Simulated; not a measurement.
# Rb4Se6As2, PBE with spin-orbit coupling: a self-consistent calculation at fixed positions

Program: an electronic-structure code (development build), plane waves with its own PAW datasets. The cell is a known structure type with other elements put in, at an estimated volume. It was generated, and needn't be a real material.

## Input

Lengths are in Å, energies in eV and positions fractional. Keys for the starting density, mixing and convergence are left out.

```yaml
crystal:
  lattice:
    - [0.0, 7.148743, 0.0]
    - [6.957823, -3.574372, 0.0]
    - [-1.3033, 3.574372, -8.25513]
  atoms:
    - { symbol: Rb, position: [0.8099, 0.4377, 0.8179] }
    - { symbol: Rb, position: [0.1901, 0.5623, 0.1821] }
    - { symbol: Se, position: [0.1117, 0.8156, 0.5922] }
    - { symbol: Se, position: [0.8883, 0.1844, 0.4078] }
    - { symbol: As, position: [0.1197, 0.054, 0.8146] }
    - { symbol: As, position: [0.8803, 0.946, 0.1854] }
    - { symbol: Se, position: [0.2864, 0.0, 0.0] }
    - { symbol: Se, position: [0.7136, 0.0, 0.0] }
    - { symbol: Rb, position: [0.586, 0.8029, 0.6309] }
    - { symbol: Rb, position: [0.414, 0.1971, 0.3691] }
    - { symbol: Se, position: [0.2984, 0.372, 0.7752] }
    - { symbol: Se, position: [0.7016, 0.628, 0.2248] }
kpoints:
  mp_grid: { grid: [3, 3, 2], shift: [0.5, 0.0, 0.5] }
magnetization:
  noncollinear: true
  spin_orbit: true
scf:
  occupations: { method: gaussian, width: 0.1124 }
hamiltonian:
  pseudopotentials: { kind: paw_fr }
  xc: pbe
basis:
  ecutwfc: 420
```

## Result

- Free energy: -55607.8975 eV per cell, -4633.9915 eV per atom (its zero depends on the PAW datasets)
- Energy extrapolated to zero smearing: -55607.8946 eV per cell
- Valence electrons: 162
- k-points at the start of the run: 9
- Spin: spinor wavefunctions, with every site's spin moment under 0.01 μB

Electrons near each atom are the smooth valence density's integral over a sphere (radii in Å: Rb 1.40, Se 1.40, As 1.40). The spheres may overlap, only waves up to 11 Å⁻¹ are summed, and the values aren't ionic charges.

| Atom | Electrons |
|---|---|
| Rb 1 | 7.44 |
| Rb 2 | 7.44 |
| Se 3 | 15.07 |
| Se 4 | 15.07 |
| As 5 | 14.13 |
| As 6 | 14.13 |
| Se 7 | 14.91 |
| Se 8 | 14.91 |
| Rb 9 | 7.46 |
| Rb 10 | 7.46 |
| Se 11 | 15.08 |
| Se 12 | 15.08 |

Long-wave Fourier components of the smooth valence density, as its integral over the cell times exp(-iG·r), in electrons:

| h k l | d, Å | Re | Im |
|---|---|---|---|
| 0 0 1 | 8.255 | 16.5 | 0.00 |
| 0 1 0 | 6.873 | 37.6 | 0.00 |
| 1 0 0 | 6.068 | 19.2 | 0.00 |
| 1 -1 1 | 6.068 | 19.2 | 0.00 |
| 1 0 1 | 5.783 | 28.2 | 0.00 |
| 1 -1 0 | 5.783 | 28.2 | 0.00 |
| 0 1 -1 | 5.740 | 7.91 | 0.00 |
| 0 1 1 | 4.918 | 25.5 | 0.00 |
| 1 0 -1 | 4.313 | -43.0 | 0.00 |
| 1 -1 2 | 4.313 | -43.0 | 0.00 |
| 0 0 2 | 4.128 | -12.8 | 0.00 |
| 1 0 2 | 4.016 | -2.55 | 0.00 |
| 1 -1 -1 | 4.016 | -2.55 | 0.00 |
| 1 1 0 | 3.871 | 7.12 | 0.00 |

This state isn't known to be the ground state.
